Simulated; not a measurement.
# SiSnGaCa, r2SCAN with spin-orbit coupling: a self-consistent calculation at fixed positions

Program: an electronic-structure code (development build), plane waves with its own PAW datasets. The cell is a known structure type with other elements put in, then strained and with its atoms displaced. It was generated, and needn't be a real material.

## Input

Lengths are in Å, energies in eV and positions fractional. Keys for the starting density, mixing and convergence are left out.

```yaml
crystal:
  lattice:
    - [2.260967, 3.951976, 0.071397]
    - [-2.328947, 3.991225, 0.029691]
    - [0.047248, 0.066119, 5.094989]
  atoms:
    - { symbol: Si, position: [0.629935, 0.676202, 0.965393] }
    - { symbol: Sn, position: [0.332983, 0.34622, 0.407685] }
    - { symbol: Ga, position: [0.65247, 0.703212, 0.612874] }
    - { symbol: Ca, position: [0.9916, 0.967084, 0.965999] }
kpoints:
  mp_grid: { grid: [5, 5, 4], shift: [0.5, 0.0, 0.0] }
magnetization:
  noncollinear: true
  spin_orbit: true
scf:
  occupations: { method: gaussian, width: 0.1408 }
hamiltonian:
  pseudopotentials: { kind: paw_fr }
  xc: r2scan
basis:
  ecutwfc: 500
```

## Result

- Free energy: -12272.5567 eV per cell, -3068.1392 eV per atom (its zero depends on the PAW datasets)
- Energy extrapolated to zero smearing: -12272.5489 eV per cell
- Valence electrons: 41
- k-points at the start of the run: 51
- Spin: spinor wavefunctions, with every site's spin moment under 0.01 μB

Electrons near each atom are the smooth valence density's integral over a sphere (radii in Å: Si 1.40, Sn 1.40, Ga 1.40, Ca 1.40). The spheres may overlap, only waves up to 11 Å⁻¹ are summed, and the values aren't ionic charges.

| Atom | Electrons |
|---|---|
| Si 1 | 4.20 |
| Sn 2 | 12.17 |
| Ga 3 | 12.60 |
| Ca 4 | 8.65 |

Long-wave Fourier components of the smooth valence density, as its integral over the cell times exp(-iG·r), in electrons:

| h k l | d, Å | Re | Im |
|---|---|---|---|
| 0 0 1 | 5.093 | -7.65 | 3.40 |
| 0 1 0 | 4.003 | -2.94 | 5.01 |
| 1 1 0 | 3.970 | -4.84 | 0.68 |
| 1 0 0 | 3.943 | -5.54 | 1.67 |
| 1 1 1 | 3.171 | 21.6 | -1.26 |
| 1 0 1 | 3.163 | 3.07 | 1.41 |
| 0 1 -1 | 3.152 | 21.3 | -0.57 |
| 0 1 1 | 3.143 | 0.86 | 3.34 |
| 1 1 -1 | 3.093 | 3.42 | 0.18 |
| 1 0 -1 | 3.075 | 21.4 | 1.64 |
| 0 0 2 | 2.546 | 8.96 | 0.66 |
| 1 2 0 | 2.310 | 17.5 | -1.82 |
| 1 -1 0 | 2.294 | 17.8 | 2.36 |
| 2 1 0 | 2.276 | 17.9 | 0.54 |

This state isn't known to be the ground state.
